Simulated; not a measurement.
# S2KNi2Au2Ca2Sb2, r2SCAN +U: a self-consistent calculation at fixed positions

Program: an electronic-structure code (development build), plane waves with its own PAW datasets. The cell is a stack of two films. It was generated, and needn't be a real material.

## Input

Lengths are in Å, energies in eV and positions fractional. Keys for the starting density, mixing and convergence are left out.

```yaml
crystal:
  lattice:
    - [4.091398, 0.041091, -0.013657]
    - [1.970143, -7.69411, 0.04859]
    - [-0.024274, -0.05357, 7.26902]
  atoms:
    - { symbol: S, position: [0.130041, 0.573135, 0.196792] }
    - { symbol: S, position: [0.406013, 0.050687, 0.286087] }
    - { symbol: K, position: [0.802977, 0.242832, 0.049244] }
    - { symbol: Ni, position: [0.520339, 0.788978, 0.129771] }
    - { symbol: Ni, position: [0.000187, 0.840871, 0.332707] }
    - { symbol: Au, position: [0.648427, 0.648468, 0.865447] }
    - { symbol: Au, position: [0.382219, 0.184931, 0.799589] }
    - { symbol: Ca, position: [0.204445, 0.531575, 0.562966] }
    - { symbol: Ca, position: [0.973169, 0.916332, 0.85042] }
    - { symbol: Sb, position: [0.802859, 0.261326, 0.585538] }
    - { symbol: Sb, position: [0.569085, 0.795894, 0.493114] }
kpoints:
  mp_grid: { grid: [5, 3, 3], shift: [0.5, 0.0, 0.0] }
magnetization:
  spin_polarized: false
scf:
  occupations: { method: fermi_dirac }
  lower_state_search: "off"
hamiltonian:
  pseudopotentials: { kind: paw }
  xc: r2scan
  hubbard:
    projectors: all-electron-ortho-atomic
    sites: [{ species: Ni, l: d, u_eff: 4.61 }]
basis:
  ecutwfc: 500
```

## Result

- Free energy: -58010.8082 eV per cell, -5273.7098 eV per atom (its zero depends on the PAW datasets)
- Energy extrapolated to zero smearing: -58010.7225 eV per cell
- Valence electrons: 145
- k-points at the start of the run: 23
- Spin: not polarised

Electrons near each atom are the smooth valence density's integral over a sphere (radii in Å: S 1.32, K 1.40, Ni 1.38, Au 1.40, Ca 1.40, Sb 1.40). The spheres may overlap, only waves up to 11 Å⁻¹ are summed, and the values aren't ionic charges.

| Atom | Electrons |
|---|---|
| S 1 | 5.25 |
| S 2 | 5.34 |
| K 3 | 8.04 |
| Ni 4 | 17.98 |
| Ni 5 | 18.08 |
| Au 6 | 18.02 |
| Au 7 | 18.10 |
| Ca 8 | 8.67 |
| Ca 9 | 8.54 |
| Sb 10 | 13.27 |
| Sb 11 | 13.45 |

Eigenvalues of the Hubbard occupation matrices (for one spin):

- Ni 4 3d: 0.84 0.87 0.94 0.95 0.96
- Ni 5 3d: 0.81 0.86 0.96 0.96 0.97

Long-wave Fourier components of the smooth valence density, as its integral over the cell times exp(-iG·r), in electrons:

| h k l | d, Å | Re | Im |
|---|---|---|---|
| 0 1 0 | 7.713 | 12.4 | 27.5 |
| 0 0 1 | 7.268 | 0.23 | 6.55 |
| 0 1 1 | 5.328 | 29.7 | -8.12 |
| 0 1 -1 | 5.252 | -28.9 | 12.1 |
| 1 0 0 | 3.974 | -15.1 | 14.1 |
| 1 1 0 | 3.935 | -5.75 | -9.49 |
| 0 2 0 | 3.856 | -44.1 | 1.99 |
| 0 0 2 | 3.634 | -4.43 | 8.75 |
| 1 0 -1 | 3.501 | -10.4 | 14.0 |
| 1 0 1 | 3.472 | -17.9 | -5.48 |
| 1 1 -1 | 3.464 | -9.10 | -8.75 |
| 1 1 1 | 3.457 | -3.52 | -21.5 |
| 0 2 1 | 3.427 | 23.3 | -14.4 |
| 0 2 -1 | 3.386 | -29.5 | -15.6 |

This state isn't known to be the ground state.
